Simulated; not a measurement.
# Ca6As6, PBE: a self-consistent calculation at fixed positions

Program: an electronic-structure code (development build), plane waves with its own PAW datasets. The cell is strained, with displaced atoms. It was generated, and needn't be a real material.

## Input

Lengths are in Å, energies in eV and positions fractional. Keys for the starting density, mixing and convergence are left out.

```yaml
crystal:
  lattice:
    - [7.966792, -0.009796, -0.036988]
    - [-3.99188, 6.858716, 0.051926]
    - [-0.027871, 0.029088, 6.088747]
  atoms:
    - { symbol: Ca, position: [0.653035, 0.012085, 0.481951] }
    - { symbol: Ca, position: [0.34449, 0.351228, 0.524345] }
    - { symbol: Ca, position: [0.985013, 0.590784, 0.544829] }
    - { symbol: As, position: [0.969249, 0.976708, 0.298897] }
    - { symbol: As, position: [0.960454, 0.965671, 0.719279] }
    - { symbol: As, position: [0.301045, 0.682463, 0.174946] }
    - { symbol: As, position: [0.341155, 0.681137, 0.814238] }
    - { symbol: As, position: [0.693282, 0.340554, 0.195858] }
    - { symbol: As, position: [0.652109, 0.337656, 0.803472] }
    - { symbol: Ca, position: [0.288921, 0.988196, 0.940418] }
    - { symbol: Ca, position: [0.703231, 0.684069, 0.019148] }
    - { symbol: Ca, position: [0.9971, 0.32926, 0.018869] }
kpoints:
  mp_grid: { grid: [3, 3, 3], shift: [0.0, 0.5, 0.5] }
magnetization:
  spin_polarized: false
scf:
  occupations: { method: cold, width: 0.2212 }
  lower_state_search: "off"
hamiltonian:
  pseudopotentials: { kind: paw }
  xc: pbe
basis:
  ecutwfc: 420
```

## Result

- Free energy: -40048.6761 eV per cell, -3337.3897 eV per atom (its zero depends on the PAW datasets)
- Energy extrapolated to zero smearing: -40048.6936 eV per cell
- Valence electrons: 150
- k-points at the start of the run: 14
- Spin: not polarised

Electrons near each atom are the smooth valence density's integral over a sphere (radii in Å: Ca 1.40, As 1.40). The spheres may overlap, only waves up to 11 Å⁻¹ are summed, and the values aren't ionic charges.

| Atom | Electrons |
|---|---|
| Ca 1 | 8.41 |
| Ca 2 | 8.34 |
| Ca 3 | 8.42 |
| As 4 | 14.06 |
| As 5 | 14.11 |
| As 6 | 14.30 |
| As 7 | 14.32 |
| As 8 | 14.20 |
| As 9 | 14.22 |
| Ca 10 | 8.51 |
| Ca 11 | 8.53 |
| Ca 12 | 8.54 |

Long-wave Fourier components of the smooth valence density, as the integral over the cell of the density times exp(-iG·r), in electrons:

| h k l | d, Å | Re | Im |
|---|---|---|---|
| 1 -1 0 | 6.895 | -5.76 | -1.59 |
| 1 0 0 | 6.880 | 5.21 | 6.37 |
| 0 1 0 | 6.854 | -1.72 | 4.81 |
| 0 0 1 | 6.088 | 13.6 | 4.41 |
| 1 -1 -1 | 4.593 | -17.2 | -5.70 |
| 0 1 1 | 4.574 | -13.0 | 5.27 |
| 1 0 -1 | 4.567 | -14.2 | 0.95 |
| 1 0 1 | 4.553 | -4.80 | -8.38 |
| 1 -1 1 | 4.535 | -8.12 | 1.62 |
| 0 1 -1 | 4.530 | -10.0 | 4.51 |
| 2 -1 0 | 3.983 | 47.0 | 10.1 |
| 1 -2 0 | 3.968 | 52.8 | 2.32 |
| 1 1 0 | 3.959 | 47.0 | 5.16 |
| 2 -2 0 | 3.447 | 11.7 | -3.29 |

This state isn't known to be the ground state.
